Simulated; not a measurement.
# Na4Zn2As2, PBE: a self-consistent calculation at fixed positions

Program: an electronic-structure code (development build), plane waves with its own PAW datasets. The cell is a known structure type with other elements put in, at an estimated volume. It was generated, and needn't be a real material.

## Input

Lengths are in Å, energies in eV and positions fractional. Keys for the starting density, mixing and convergence are left out.

```yaml
crystal:
  lattice:
    - [4.277126, 3.581302, 0.0]
    - [4.277126, -3.581302, 0.0]
    - [0.0, 0.0, -5.440075]
  atoms:
    - { symbol: Na, position: [0.683, 0.963, 0.722] }
    - { symbol: Na, position: [0.317, 0.037, 0.222] }
    - { symbol: Na, position: [0.963, 0.683, 0.278] }
    - { symbol: Na, position: [0.037, 0.317, 0.778] }
    - { symbol: Zn, position: [0.5052, 0.5052, 0.0] }
    - { symbol: Zn, position: [0.4948, 0.4948, 0.5] }
    - { symbol: As, position: [0.2158, 0.7842, 0.75] }
    - { symbol: As, position: [0.7842, 0.2158, 0.25] }
kpoints:
  mp_grid: { grid: [4, 4, 4], shift: [0.5, 0.5, 0.0] }
magnetization:
  spin_polarized: false
scf:
  occupations: { method: fermi_dirac }
  lower_state_search: "off"
hamiltonian:
  pseudopotentials: { kind: paw }
  xc: pbe
basis:
  ecutwfc: 420
```

## Result

- Free energy: -22297.8183 eV per cell, -2787.2273 eV per atom (its zero depends on the PAW datasets)
- Energy extrapolated to zero smearing: -22297.7639 eV per cell
- Valence electrons: 90
- k-points at the start of the run: 18
- Spin: not polarised

Electrons near each atom are the smooth valence density's integral over a sphere (radii in Å: Na 1.40, Zn 1.40, As 1.40). The spheres may overlap, only waves up to 11 Å⁻¹ are summed, and the values aren't ionic charges.

| Atom | Electrons |
|---|---|
| Na 1 | 8.33 |
| Na 2 | 8.33 |
| Na 3 | 8.33 |
| Na 4 | 8.33 |
| Zn 5 | 11.32 |
| Zn 6 | 11.32 |
| As 7 | 14.10 |
| As 8 | 14.10 |

Long-wave Fourier components of the smooth valence density, as its integral over the cell times exp(-iG·r), in electrons:

| h k l | d, Å | Re | Im |
|---|---|---|---|
| 0 1 0 | 5.492 | -6.57 | 0.00 |
| 1 0 0 | 5.492 | -6.57 | 0.00 |
| 1 1 0 | 4.277 | 25.8 | 0.00 |
| 0 1 1 | 3.865 | -13.0 | -2.28 |
| 0 1 -1 | 3.865 | 13.0 | -2.28 |
| 1 0 1 | 3.865 | 13.0 | -2.28 |
| 1 0 -1 | 3.865 | -13.0 | -2.28 |
| 1 -1 0 | 3.581 | -7.41 | 0.00 |
| 1 1 1 | 3.362 | 0.00 | -5.03 |
| 1 1 -1 | 3.362 | 0.00 | -5.03 |
| 1 -1 1 | 2.991 | -17.2 | 0.00 |
| 1 -1 -1 | 2.991 | 17.2 | 0.00 |
| 0 2 0 | 2.746 | 1.70 | 0.00 |
| 2 0 0 | 2.746 | 1.70 | 0.00 |

This state isn't known to be the ground state.
